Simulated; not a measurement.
# Ta2O5, a composed functional: a self-consistent calculation at fixed positions

Program: an electronic-structure code (development build), plane waves with its own PAW datasets. The cell is strained, with displaced atoms. It was generated, and needn't be a real material.

## Input

Lengths are in Å, energies in eV and positions fractional. Keys for the starting density, mixing and convergence are left out.

```yaml
crystal:
  lattice:
    - [2.70914776, 2.40637436, 0.06687159]
    - [2.79277275, -2.4993618, -0.06923438]
    - [1.92755483, -0.19359274, -5.5952156]
  atoms:
    - { symbol: Ta, position: [0.17826535, 0.26088187, 0.73636522] }
    - { symbol: Ta, position: [0.79329545, 0.78965215, 0.27302849] }
    - { symbol: O, position: [0.34381318, 0.03590993, 0.05358233] }
    - { symbol: O, position: [0.96125589, 0.64242907, 0.9354461] }
    - { symbol: O, position: [0.76514001, 0.37947457, 0.67831266] }
    - { symbol: O, position: [0.58800822, 0.2100439, 0.33394118] }
    - { symbol: O, position: [0.20779217, 0.79580847, 0.51947106] }
kpoints:
  mp_grid: { grid: [5, 5, 3], shift: [0.5, 0.0, 0.5] }
magnetization:
  spin_polarized: false
scf:
  occupations: { method: fermi_dirac, width: 0.0208 }
  lower_state_search: "off"
hamiltonian:
  pseudopotentials: { kind: paw }
  xc: { exchange: { rpw86: 0.27, slater: 0.73 }, correlation: pbe }
basis:
  ecutwfc: 420
```

## Result

- Free energy: -22187.4923 eV per cell, -3169.6418 eV per atom (its zero depends on the PAW datasets)
- Energy extrapolated to zero smearing: -22187.4923 eV per cell
- Valence electrons: 56
- k-points at the start of the run: 38
- Spin: not polarised

Electrons near each atom are the smooth valence density's integral over a sphere (radii in Å: Ta 1.40, O 0.95). The spheres may overlap, only waves up to 11 Å⁻¹ are summed, and the values aren't ionic charges.

| Atom | Electrons |
|---|---|
| Ta 1 | 12.54 |
| Ta 2 | 11.47 |
| O 3 | 5.66 |
| O 4 | 5.63 |
| O 5 | 6.09 |
| O 6 | 5.79 |
| O 7 | 5.69 |

Long-wave Fourier components of the smooth valence density, as its integral over the cell times exp(-iG·r), in electrons:

| h k l | d, Å | Re | Im |
|---|---|---|---|
| 0 0 1 | 5.588 | -2.56 | 1.34 |
| 0 1 0 | 3.590 | 2.10 | -0.90 |
| 1 0 0 | 3.541 | 4.96 | 0.24 |
| 0 1 1 | 3.469 | 11.9 | -7.87 |
| 1 0 1 | 3.270 | 11.4 | 5.98 |
| 0 0 2 | 2.794 | -5.79 | 0.42 |
| 1 0 -1 | 2.773 | -6.29 | -8.77 |
| 1 1 1 | 2.720 | -1.28 | -0.11 |
| 0 1 -1 | 2.711 | -7.31 | 8.81 |
| 1 1 0 | 2.600 | -8.04 | 0.91 |
| 0 1 2 | 2.559 | -0.33 | 8.39 |
| 1 -1 0 | 2.449 | -2.59 | -11.7 |
| 1 0 2 | 2.416 | -4.58 | -8.35 |
| 1 1 2 | 2.316 | -3.75 | -3.42 |

This state isn't known to be the ground state.
